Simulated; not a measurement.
# P2CdS4, r2SCAN: a self-consistent calculation at fixed positions

Program: an electronic-structure code (development build), plane waves with its own PAW datasets. The cell is a known structure type with other elements put in, at an estimated volume. It was generated, and needn't be a real material.

## Input

Lengths are in Å, energies in eV and positions fractional. Keys for the starting density, mixing and convergence are left out.

```yaml
crystal:
  lattice:
    - [0.0, 5.612951, 0.0]
    - [5.612951, 0.0, 0.0]
    - [2.806476, 2.806476, -5.070379]
  atoms:
    - { symbol: P, position: [0.5, 0.5, 0.0] }
    - { symbol: P, position: [0.75, 0.25, 0.5] }
    - { symbol: Cd, position: [0.0, 0.0, 0.0] }
    - { symbol: S, position: [0.4, 0.41, 0.72] }
    - { symbol: S, position: [0.59, 0.12, 0.28] }
    - { symbol: S, position: [0.88, 0.87, 0.72] }
    - { symbol: S, position: [0.13, 0.6, 0.28] }
kpoints:
  mp_grid: { grid: [4, 4, 4], shift: [0.0, 0.0, 0.0] }
magnetization:
  spin_polarized: false
scf:
  occupations: { method: tetrahedron }
  lower_state_search: "off"
hamiltonian:
  pseudopotentials: { kind: paw }
  xc: r2scan
basis:
  ecutwfc: 500
```

## Result

- Free energy: -13408.6226 eV per cell, -1915.5175 eV per atom (its zero depends on the PAW datasets)
- Valence electrons: 54
- k-points at the start of the run: 14
- Spin: not polarised

Electrons near each atom are the smooth valence density's integral over a sphere (radii in Å: P 1.39, Cd 1.40, S 1.32). The spheres may overlap, only waves up to 11 Å⁻¹ are summed, and the values aren't ionic charges.

| Atom | Electrons |
|---|---|
| P 1 | 4.35 |
| P 2 | 4.44 |
| Cd 3 | 18.73 |
| S 4 | 5.33 |
| S 5 | 5.33 |
| S 6 | 5.33 |
| S 7 | 5.33 |

Long-wave Fourier components of the smooth valence density, as its integral over the cell times exp(-iG·r), in electrons:

| h k l | d, Å | Re | Im |
|---|---|---|---|
| 0 0 1 | 5.070 | 13.6 | 0.00 |
| 0 1 0 | 4.911 | 12.6 | -2.75 |
| 0 1 1 | 4.911 | 12.6 | 2.75 |
| 1 0 0 | 4.911 | 12.6 | 2.75 |
| 1 0 1 | 4.911 | 12.6 | -2.75 |
| 1 1 1 | 3.969 | 15.6 | 0.00 |
| 1 -1 0 | 3.969 | 15.6 | 0.00 |
| 1 1 0 | 3.125 | 17.3 | 10.9 |
| 1 -1 1 | 3.125 | 17.3 | 10.9 |
| 1 -1 -1 | 3.125 | 17.3 | -10.9 |
| 1 1 2 | 3.125 | 17.3 | -10.9 |
| 0 1 -1 | 2.896 | 12.4 | 1.55 |
| 1 0 2 | 2.896 | 12.4 | 1.55 |
| 1 0 -1 | 2.896 | 12.4 | -1.55 |

This state isn't known to be the ground state.
